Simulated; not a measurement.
# AuDySi4Al6, r2SCAN: a self-consistent calculation at fixed positions

Program: an electronic-structure code (development build), plane waves with its own PAW datasets. The cell is a crystal's, with a point defect. It was generated, and needn't be a real material.

## Input

Lengths are in Å, energies in eV and positions fractional. Keys for the starting density, mixing and convergence are left out.

```yaml
crystal:
  lattice:
    - [4.303054, -0.019024, 0.007587]
    - [-2.168003, 3.660195, 0.019673]
    - [-2.126667, 1.334808, 16.646756]
  atoms:
    - { symbol: Au, position: [0.012083, 0.009846, 0.997803] }
    - { symbol: Dy, position: [0.624861, 0.385779, 0.704455] }
    - { symbol: Si, position: [0.076409, 0.853654, 0.405137] }
    - { symbol: Si, position: [0.861366, 0.095252, 0.598699] }
    - { symbol: Si, position: [0.750668, 0.240115, 0.19223] }
    - { symbol: Si, position: [0.210081, 0.684776, 0.813637] }
    - { symbol: Al, position: [0.674389, 0.342448, 0.026449] }
    - { symbol: Al, position: [0.262188, 0.59504, 0.940555] }
    - { symbol: Al, position: [0.153899, 0.029056, 0.129418] }
    - { symbol: Al, position: [0.958607, 0.068091, 0.838979] }
    - { symbol: Al, position: [0.82378, 0.219382, 0.441979] }
    - { symbol: Al, position: [0.235783, 0.873081, 0.553043] }
kpoints:
  mp_grid: { grid: [5, 5, 1], shift: [0.5, 0.0, 0.0] }
magnetization:
  spin_polarized: false
scf:
  occupations: { method: gaussian, width: 0.0534 }
  lower_state_search: standard
hamiltonian:
  pseudopotentials: { kind: paw }
  xc: r2scan
basis:
  ecutwfc: 500
```

## Result

- Free energy: -29572.9225 eV per cell, -2464.4102 eV per atom (its zero depends on the PAW datasets)
- Energy extrapolated to zero smearing: -29572.9085 eV per cell
- Valence electrons: 73
- k-points at the start of the run: 13
- Spin: not polarised

Electrons near each atom are the smooth valence density's integral over a sphere (radii in Å: Au 1.40, Dy 1.40, Si 1.40, Al 1.40). The spheres may overlap, only waves up to 11 Å⁻¹ are summed, and the values aren't ionic charges.

| Atom | Electrons |
|---|---|
| Au 1 | 18.49 |
| Dy 2 | 17.87 |
| Si 3 | 3.27 |
| Si 4 | 3.45 |
| Si 5 | 3.01 |
| Si 6 | 3.80 |
| Al 7 | 2.41 |
| Al 8 | 2.72 |
| Al 9 | 2.39 |
| Al 10 | 2.28 |
| Al 11 | 2.08 |
| Al 12 | 2.13 |

Long-wave Fourier components of the smooth valence density, as its integral over the cell times exp(-iG·r), in electrons:

| h k l | d, Å | Re | Im |
|---|---|---|---|
| 0 0 1 | 16.642 | 13.2 | 19.9 |
| 0 0 2 | 8.321 | 6.14 | -8.63 |
| 0 0 3 | 5.547 | 22.9 | -10.5 |
| 0 0 4 | 4.160 | 17.4 | 14.4 |
| 1 -1 -1 | 3.712 | 2.45 | 2.97 |
| 1 0 0 | 3.685 | 8.15 | 8.78 |
| 1 -1 0 | 3.679 | 10.6 | -14.2 |
| 1 0 -1 | 3.648 | 21.7 | 4.05 |
| 0 1 0 | 3.637 | 5.87 | -10.9 |
| 0 1 1 | 3.619 | 19.9 | -9.49 |
| 1 -1 -2 | 3.570 | 20.4 | 11.2 |
| 1 0 1 | 3.550 | 6.58 | -13.4 |
| 0 1 -1 | 3.491 | 6.46 | 11.3 |
| 1 -1 1 | 3.483 | 22.8 | 4.75 |

This state isn't known to be the ground state.
